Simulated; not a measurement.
# O8InW2Cs, a composed functional: a self-consistent calculation at fixed positions

Program: an electronic-structure code (development build), plane waves with its own PAW datasets. The cell is a known structure type with other elements put in, then strained and with its atoms displaced. It was generated, and needn't be a real material.

## Input

Lengths are in Å, energies in eV and positions fractional. Keys for the starting density, mixing and convergence are left out.

```yaml
crystal:
  lattice:
    - [5.831499, 0.064909, 0.100956]
    - [-2.859536, 5.195018, -0.084227]
    - [0.131346, -0.050701, 7.750252]
  atoms:
    - { symbol: O, position: [0.374052, 0.67219, 0.483333] }
    - { symbol: O, position: [0.65534, 0.332707, 0.496384] }
    - { symbol: In, position: [0.00836, 0.003822, 0.997924] }
    - { symbol: W, position: [0.320016, 0.662367, 0.235877] }
    - { symbol: W, position: [0.655071, 0.307224, 0.752686] }
    - { symbol: O, position: [0.182944, 0.865831, 0.196397] }
    - { symbol: O, position: [0.161882, 0.331447, 0.192782] }
    - { symbol: O, position: [0.676565, 0.848478, 0.189953] }
    - { symbol: O, position: [0.832485, 0.144915, 0.81792] }
    - { symbol: O, position: [0.315674, 0.147417, 0.811604] }
    - { symbol: O, position: [0.849285, 0.670625, 0.817194] }
    - { symbol: Cs, position: [0.015364, 0.020088, 0.492748] }
kpoints:
  mp_grid: { grid: [4, 4, 3], shift: [0.5, 0.5, 0.0] }
magnetization:
  spin_polarized: false
scf:
  occupations: { method: methfessel_paxton, width: 0.0285 }
  lower_state_search: "off"
hamiltonian:
  pseudopotentials: { kind: paw }
  xc: { exchange: { rpbe: 0.19, slater: 0.81 }, correlation: lda }
basis:
  ecutwfc: 420
```

## Result

- Free energy: -35916.6641 eV per cell, -2993.0553 eV per atom (its zero depends on the PAW datasets)
- Energy extrapolated to zero smearing: -35916.6641 eV per cell
- Valence electrons: 98
- k-points at the start of the run: 24
- Spin: not polarised

Electrons near each atom are the smooth valence density's integral over a sphere (radii in Å: O 0.95, In 1.40, W 1.40, Cs 1.40). The spheres may overlap, only waves up to 11 Å⁻¹ are summed, and the values aren't ionic charges.

| Atom | Electrons |
|---|---|
| O 1 | 5.49 |
| O 2 | 5.45 |
| In 3 | 11.41 |
| W 4 | 13.62 |
| W 5 | 13.16 |
| O 6 | 5.76 |
| O 7 | 5.77 |
| O 8 | 5.66 |
| O 9 | 5.73 |
| O 10 | 5.75 |
| O 11 | 5.59 |
| Cs 12 | 6.73 |

Long-wave Fourier components of the smooth valence density, as the integral over the cell of the density times exp(-iG·r), in electrons:

| h k l | d, Å | Re | Im |
|---|---|---|---|
| 0 0 1 | 7.746 | 6.67 | -1.28 |
| 0 1 0 | 5.226 | 9.84 | -1.83 |
| 1 0 0 | 5.139 | 5.13 | -1.78 |
| 1 -1 0 | 5.043 | 6.17 | 0.40 |
| 0 1 -1 | 4.360 | -12.6 | -0.81 |
| 1 0 1 | 4.330 | -11.9 | -0.91 |
| 0 1 1 | 4.305 | 36.1 | 2.42 |
| 1 -1 1 | 4.298 | 34.4 | -0.26 |
| 1 0 -1 | 4.236 | 37.5 | -0.70 |
| 1 -1 -1 | 4.158 | -14.3 | 0.12 |
| 0 0 2 | 3.873 | -16.1 | 1.82 |
| 0 1 -2 | 3.132 | 2.94 | -0.68 |
| 1 0 2 | 3.129 | 2.73 | 2.67 |
| 1 -1 2 | 3.127 | 18.4 | 0.73 |

This state isn't known to be the ground state.
